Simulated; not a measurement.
# Sr16S15, r2SCAN: a self-consistent calculation at fixed positions

Program: an electronic-structure code (development build), plane waves with its own PAW datasets. The cell is a crystal's, with a point defect. It was generated, and needn't be a real material.

## Input

Lengths are in Å, energies in eV and positions fractional. Keys for the starting density, mixing and convergence are left out.

```yaml
crystal:
  lattice:
    - [-5.99132449, 5.99132449, 5.99132449]
    - [5.99132449, -5.99132449, 5.99132449]
    - [5.99132449, 5.99132449, -5.99132449]
  atoms:
    - { symbol: Sr, position: [0.0, 0.0, 0.0], spin: 0.1667 }
    - { symbol: Sr, position: [0.0, 0.25, 0.75], spin: 0.1667 }
    - { symbol: Sr, position: [0.0, 0.5, 0.5] }
    - { symbol: Sr, position: [0.0, 0.75, 0.25] }
    - { symbol: Sr, position: [0.25, 0.0, 0.75], spin: 0.1667 }
    - { symbol: Sr, position: [0.25, 0.25, 0.5] }
    - { symbol: Sr, position: [0.25, 0.5, 0.25], spin: 0.1667 }
    - { symbol: Sr, position: [0.25, 0.75, 0.0] }
    - { symbol: Sr, position: [0.5, 0.0, 0.5] }
    - { symbol: Sr, position: [0.5, 0.25, 0.25], spin: 0.1667 }
    - { symbol: Sr, position: [0.5, 0.5, 0.0], spin: 0.1667 }
    - { symbol: Sr, position: [0.5, 0.75, 0.75] }
    - { symbol: Sr, position: [0.75, 0.0, 0.25] }
    - { symbol: Sr, position: [0.75, 0.25, 0.0] }
    - { symbol: Sr, position: [0.75, 0.5, 0.75] }
    - { symbol: Sr, position: [0.75, 0.75, 0.5] }
    - { symbol: S, position: [0.5, 0.5, 0.5] }
    - { symbol: S, position: [0.5, 0.75, 0.25] }
    - { symbol: S, position: [0.5, 0.0, 0.0] }
    - { symbol: S, position: [0.5, 0.25, 0.75] }
    - { symbol: S, position: [0.75, 0.5, 0.25] }
    - { symbol: S, position: [0.75, 0.75, 0.0] }
    - { symbol: S, position: [0.75, 0.0, 0.75] }
    - { symbol: S, position: [0.75, 0.25, 0.5] }
    - { symbol: S, position: [0.0, 0.5, 0.0] }
    - { symbol: S, position: [0.0, 0.75, 0.75] }
    - { symbol: S, position: [0.0, 0.0, 0.5] }
    - { symbol: S, position: [0.0, 0.25, 0.25] }
    - { symbol: S, position: [0.25, 0.5, 0.75] }
    - { symbol: S, position: [0.25, 0.75, 0.5] }
    - { symbol: S, position: [0.25, 0.0, 0.25] }
kpoints:
  mp_grid: { grid: [2, 2, 2], shift: [0.5, 0.5, 0.5] }
magnetization:
  spin_polarized: true
scf:
  occupations: { method: fermi_dirac, width: 0.0411 }
hamiltonian:
  pseudopotentials: { kind: paw }
  xc: r2scan
basis:
  ecutwfc: 500
total_charge: 1
```

## Result

- Free energy: -70550.6191 eV per cell, -2275.8264 eV per atom (its zero depends on the PAW datasets)
- Energy extrapolated to zero smearing: -70550.6191 eV per cell
- Valence electrons: 249
- k-points at the start of the run: 2
- Spin: collinear

Electrons near each atom are the smooth valence density's integral over a sphere (radii in Å: Sr 1.40, S 1.32). The spheres may overlap, only waves up to 11 Å⁻¹ are summed, and the values aren't ionic charges. The spin moments are the program's own, from other spheres that don't overlap.

| Atom | Electrons | Spin moment, μB |
|---|---|---|
| Sr 1 | 8.01 | 0.02 |
| Sr 2 | 8.01 | 0.02 |
| Sr 3 | 8.02 | 0.00 |
| Sr 4 | 8.02 | 0.00 |
| Sr 5 | 8.01 | 0.02 |
| Sr 6 | 8.03 | 0.00 |
| Sr 7 | 8.01 | 0.02 |
| Sr 8 | 8.03 | 0.00 |
| Sr 9 | 8.02 | 0.00 |
| Sr 10 | 8.01 | 0.02 |
| Sr 11 | 8.01 | 0.02 |
| Sr 12 | 8.02 | 0.00 |
| Sr 13 | 8.02 | 0.00 |
| Sr 14 | 8.03 | 0.00 |
| Sr 15 | 8.02 | 0.00 |
| Sr 16 | 8.03 | 0.00 |
| S 17 | 5.39 | 0.01 |
| S 18 | 5.39 | 0.01 |
| S 19 | 5.39 | 0.01 |
| S 20 | 5.39 | 0.01 |
| S 21 | 5.39 | 0.01 |
| S 22 | 5.39 | 0.01 |
| S 23 | 5.39 | 0.01 |
| S 24 | 5.39 | 0.01 |
| S 25 | 5.39 | 0.01 |
| S 26 | 5.39 | 0.01 |
| S 27 | 5.39 | 0.01 |
| S 28 | 5.39 | 0.01 |
| S 29 | 5.39 | 0.01 |
| S 30 | 5.39 | 0.01 |
| S 31 | 5.39 | 0.01 |

Long-wave Fourier components of the smooth valence density, as its integral over the cell times exp(-iG·r), in electrons:

| h k l | d, Å | Re | Im |
|---|---|---|---|
| 0 0 1 | 8.473 | -5.66 | 0.00 |
| 0 1 0 | 8.473 | 0.00 | 5.66 |
| 0 1 -1 | 8.473 | 0.00 | 5.66 |
| 1 0 0 | 8.473 | 0.00 | 5.66 |
| 1 0 -1 | 8.473 | 0.00 | 5.66 |
| 1 -1 0 | 8.473 | -5.66 | 0.00 |
| 1 1 -1 | 5.991 | 5.21 | 0.00 |
| 1 -1 1 | 5.991 | -5.21 | 0.00 |
| 1 -1 -1 | 5.991 | -5.21 | 0.00 |
| 2 -1 -1 | 4.892 | 0.00 | 4.66 |
| 0 1 1 | 4.892 | 0.00 | 4.66 |
| 0 1 -2 | 4.892 | 0.00 | 4.66 |
| 0 2 -1 | 4.892 | 4.66 | 0.00 |
| 1 0 1 | 4.892 | 0.00 | 4.66 |

This state isn't known to be the ground state.
